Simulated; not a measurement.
# As4H12, a composed functional: a self-consistent calculation at fixed positions

Program: an electronic-structure code (development build), plane waves with its own PAW datasets. The cell is a known structure type with other elements put in, at an estimated volume. It was generated, and needn't be a real material.

## Input

Lengths are in Å, energies in eV and positions fractional. Keys for the starting density, mixing and convergence are left out.

```yaml
crystal:
  lattice:
    - [6.463301, 0.0, 0.0]
    - [0.0, 6.463301, 0.0]
    - [0.0, 0.0, 6.463301]
  atoms:
    - { symbol: As, position: [0.25, 0.25, 0.25] }
    - { symbol: As, position: [0.25, 0.75, 0.75] }
    - { symbol: As, position: [0.75, 0.75, 0.25] }
    - { symbol: As, position: [0.75, 0.25, 0.75] }
    - { symbol: H, position: [0.184, 0.5, 0.0] }
    - { symbol: H, position: [0.0, 0.684, 0.5] }
    - { symbol: H, position: [0.816, 0.5, 0.0] }
    - { symbol: H, position: [0.0, 0.316, 0.5] }
    - { symbol: H, position: [0.0, 0.184, 0.5] }
    - { symbol: H, position: [0.5, 0.0, 0.684] }
    - { symbol: H, position: [0.0, 0.816, 0.5] }
    - { symbol: H, position: [0.5, 0.0, 0.316] }
    - { symbol: H, position: [0.316, 0.5, 0.0] }
    - { symbol: H, position: [0.5, 0.0, 0.184] }
    - { symbol: H, position: [0.684, 0.5, 0.0] }
    - { symbol: H, position: [0.5, 0.0, 0.816] }
kpoints:
  mp_grid: { grid: [3, 3, 3], shift: [0.5, 0.5, 0.5] }
magnetization:
  spin_polarized: false
scf:
  occupations: { method: fermi_dirac }
  lower_state_search: "off"
hamiltonian:
  pseudopotentials: { kind: paw }
  xc: { exchange: r2scan, correlation: pbesol }
basis:
  ecutwfc: 500
```

## Result

- Free energy: -19657.6889 eV per cell, -1228.6056 eV per atom (its zero depends on the PAW datasets)
- Energy extrapolated to zero smearing: -19657.5109 eV per cell
- Valence electrons: 72
- k-points at the start of the run: 4
- Spin: not polarised

Electrons near each atom are the smooth valence density's integral over a sphere (radii in Å: As 1.40, H 0.66). The spheres may overlap, only waves up to 11 Å⁻¹ are summed, and the values aren't ionic charges.

| Atom | Electrons |
|---|---|
| As 1 | 13.54 |
| As 2 | 13.54 |
| As 3 | 13.54 |
| As 4 | 13.54 |
| H 5 | 0.68 |
| H 6 | 0.68 |
| H 7 | 0.68 |
| H 8 | 0.68 |
| H 9 | 0.68 |
| H 10 | 0.68 |
| H 11 | 0.68 |
| H 12 | 0.68 |
| H 13 | 0.68 |
| H 14 | 0.68 |
| H 15 | 0.68 |
| H 16 | 0.68 |

Long-wave Fourier components of the smooth valence density, as its integral over the cell times exp(-iG·r), in electrons:

| h k l | d, Å | Re | Im |
|---|---|---|---|
| 0 1 1 | 4.570 | -2.82 | 0.00 |
| 0 1 -1 | 4.570 | -2.82 | 0.00 |
| 1 0 1 | 4.570 | -2.82 | 0.00 |
| 1 0 -1 | 4.570 | -2.82 | 0.00 |
| 1 1 0 | 4.570 | -2.82 | 0.00 |
| 1 -1 0 | 4.570 | -2.82 | 0.00 |
| 1 1 1 | 3.732 | 0.00 | 45.1 |
| 1 1 -1 | 3.732 | 0.00 | -45.1 |
| 1 -1 1 | 3.732 | 0.00 | -45.1 |
| 1 -1 -1 | 3.732 | 0.00 | 45.1 |
| 0 0 2 | 3.232 | -38.5 | 0.00 |
| 0 2 0 | 3.232 | -38.5 | 0.00 |
| 2 0 0 | 3.232 | -38.5 | 0.00 |
| 0 1 2 | 2.890 | -4.22 | 0.00 |

This state isn't known to be the ground state.
